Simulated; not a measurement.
# Cu4Ca2S4, PBE: a self-consistent calculation at fixed positions

Program: an electronic-structure code (development build), plane waves with its own PAW datasets. The cell is strained, with displaced atoms. It was generated, and needn't be a real material.

## Input

Lengths are in Å, energies in eV and positions fractional. Keys for the starting density, mixing and convergence are left out.

```yaml
crystal:
  lattice:
    - [5.868909, 3.408473, -0.055412]
    - [-1.95185, 3.40076, 0.004793]
    - [1.908692, 3.385006, 6.463105]
  atoms:
    - { symbol: Cu, position: [0.47533, 0.806952, 0.374868] }
    - { symbol: Cu, position: [0.980643, 0.306797, 0.3762] }
    - { symbol: Cu, position: [0.02785, 0.692142, 0.613675] }
    - { symbol: Cu, position: [0.520919, 0.198944, 0.626809] }
    - { symbol: Ca, position: [0.99923, 0.006413, 0.000188] }
    - { symbol: Ca, position: [0.507013, 0.506501, 0.001533] }
    - { symbol: S, position: [0.291921, 0.617449, 0.75353] }
    - { symbol: S, position: [0.800079, 0.1532, 0.74463] }
    - { symbol: S, position: [0.209079, 0.871407, 0.252033] }
    - { symbol: S, position: [0.709818, 0.371823, 0.258732] }
kpoints:
  mp_grid: { grid: [3, 5, 3], shift: [0.5, 0.5, 0.0] }
magnetization:
  spin_polarized: false
scf:
  occupations: { method: fermi_dirac }
  lower_state_search: "off"
hamiltonian:
  pseudopotentials: { kind: paw }
  xc: pbe
basis:
  ecutwfc: 420
```

## Result

- Free energy: -33751.9717 eV per cell, -3375.1972 eV per atom (its zero depends on the PAW datasets)
- Energy extrapolated to zero smearing: -33751.9717 eV per cell
- Valence electrons: 120
- k-points at the start of the run: 23
- Spin: not polarised

Electrons near each atom are the smooth valence density's integral over a sphere (radii in Å: Cu 1.40, Ca 1.40, S 1.32). The spheres may overlap, only waves up to 11 Å⁻¹ are summed, and the values aren't ionic charges.

| Atom | Electrons |
|---|---|
| Cu 1 | 18.62 |
| Cu 2 | 18.66 |
| Cu 3 | 18.67 |
| Cu 4 | 18.61 |
| Ca 5 | 8.52 |
| Ca 6 | 8.52 |
| S 7 | 5.49 |
| S 8 | 5.50 |
| S 9 | 5.51 |
| S 10 | 5.50 |

Long-wave Fourier components of the smooth valence density, as its integral over the cell times exp(-iG·r), in electrons:

| h k l | d, Å | Re | Im |
|---|---|---|---|
| 0 0 1 | 6.488 | -34.5 | -0.78 |
| 1 0 0 | 6.054 | 0.24 | -1.01 |
| 1 0 1 | 5.973 | -1.06 | 0.25 |
| 0 1 1 | 3.756 | 2.46 | -1.05 |
| 0 1 0 | 3.751 | -1.25 | -0.77 |
| 1 0 -1 | 3.675 | -0.96 | 1.72 |
| 1 0 2 | 3.621 | 2.61 | 0.23 |
| 1 1 1 | 3.403 | -26.5 | -0.45 |
| 2 0 1 | 3.393 | -24.0 | -0.19 |
| 1 -1 0 | 3.388 | -23.5 | 0.24 |
| 0 0 2 | 3.244 | 1.98 | 0.36 |
| 2 0 0 | 3.027 | 58.1 | -0.96 |
| 1 1 0 | 3.021 | 8.85 | -0.88 |
| 1 -1 -1 | 3.016 | 4.59 | 0.58 |

This state isn't known to be the ground state.
